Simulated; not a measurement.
# Te2SbAg, r2SCAN: a self-consistent calculation at fixed positions

Program: an electronic-structure code (development build), plane waves with its own PAW datasets. The cell is a known structure type with other elements put in, at an estimated volume, with no exact symmetry. It was generated, and needn't be a real material.

## Input

Lengths are in Å, energies in eV and positions fractional. Keys for the starting density, mixing and convergence are left out.

```yaml
crystal:
  lattice:
    - [2.07535166, 3.53778963, -0.04455694]
    - [-2.10175714, 3.55303551, -0.05036514]
    - [0.01899752, -2.45980749, 7.32606734]
  atoms:
    - { symbol: Te, position: [0.214923, 0.281236, 0.733828] }
    - { symbol: Te, position: [0.745369, 0.755257, 0.267396] }
    - { symbol: Sb, position: [0.499272, 0.493592, 0.494367] }
    - { symbol: Ag, position: [0.010392, 0.99547, 0.02743] }
kpoints:
  mp_grid: { grid: [5, 5, 3], shift: [0.5, 0.5, 0.0] }
magnetization:
  spin_polarized: false
scf:
  occupations: { method: fermi_dirac }
  lower_state_search: "off"
hamiltonian:
  pseudopotentials: { kind: paw }
  xc: r2scan
basis:
  ecutwfc: 500
```

## Result

- Free energy: -28092.6394 eV per cell, -7023.1598 eV per atom (its zero depends on the PAW datasets)
- Energy extrapolated to zero smearing: -28092.6258 eV per cell
- Valence electrons: 66
- k-points at the start of the run: 38
- Spin: not polarised

Electrons near each atom are the smooth valence density's integral over a sphere (radii in Å: Te 1.40, Sb 1.40, Ag 1.40). The spheres may overlap, only waves up to 11 Å⁻¹ are summed, and the values aren't ionic charges.

| Atom | Electrons |
|---|---|
| Te 1 | 14.13 |
| Te 2 | 14.20 |
| Sb 3 | 13.07 |
| Ag 4 | 17.92 |

Long-wave Fourier components of the smooth valence density, as the integral over the cell of the density times exp(-iG·r), in electrons:

| h k l | d, Å | Re | Im |
|---|---|---|---|
| 0 0 1 | 7.293 | 0.92 | -3.46 |
| 0 0 2 | 3.646 | 2.20 | -3.96 |
| 0 1 0 | 3.553 | 2.34 | 0.24 |
| 1 0 0 | 3.534 | 6.05 | -0.74 |
| 1 1 -1 | 3.514 | 5.87 | 1.82 |
| 0 1 -1 | 3.445 | 2.85 | 5.10 |
| 1 0 -1 | 3.420 | 2.73 | -1.49 |
| 1 1 0 | 3.346 | 2.65 | -0.29 |
| 1 1 -2 | 3.011 | 39.4 | 3.96 |
| 0 1 1 | 2.991 | 39.9 | -3.37 |
| 1 0 1 | 2.984 | 39.2 | -0.42 |
| 0 1 -2 | 2.807 | 7.94 | 4.12 |
| 1 0 -2 | 2.789 | 5.25 | 4.12 |
| 1 1 1 | 2.719 | 5.43 | -3.09 |

This state isn't known to be the ground state.
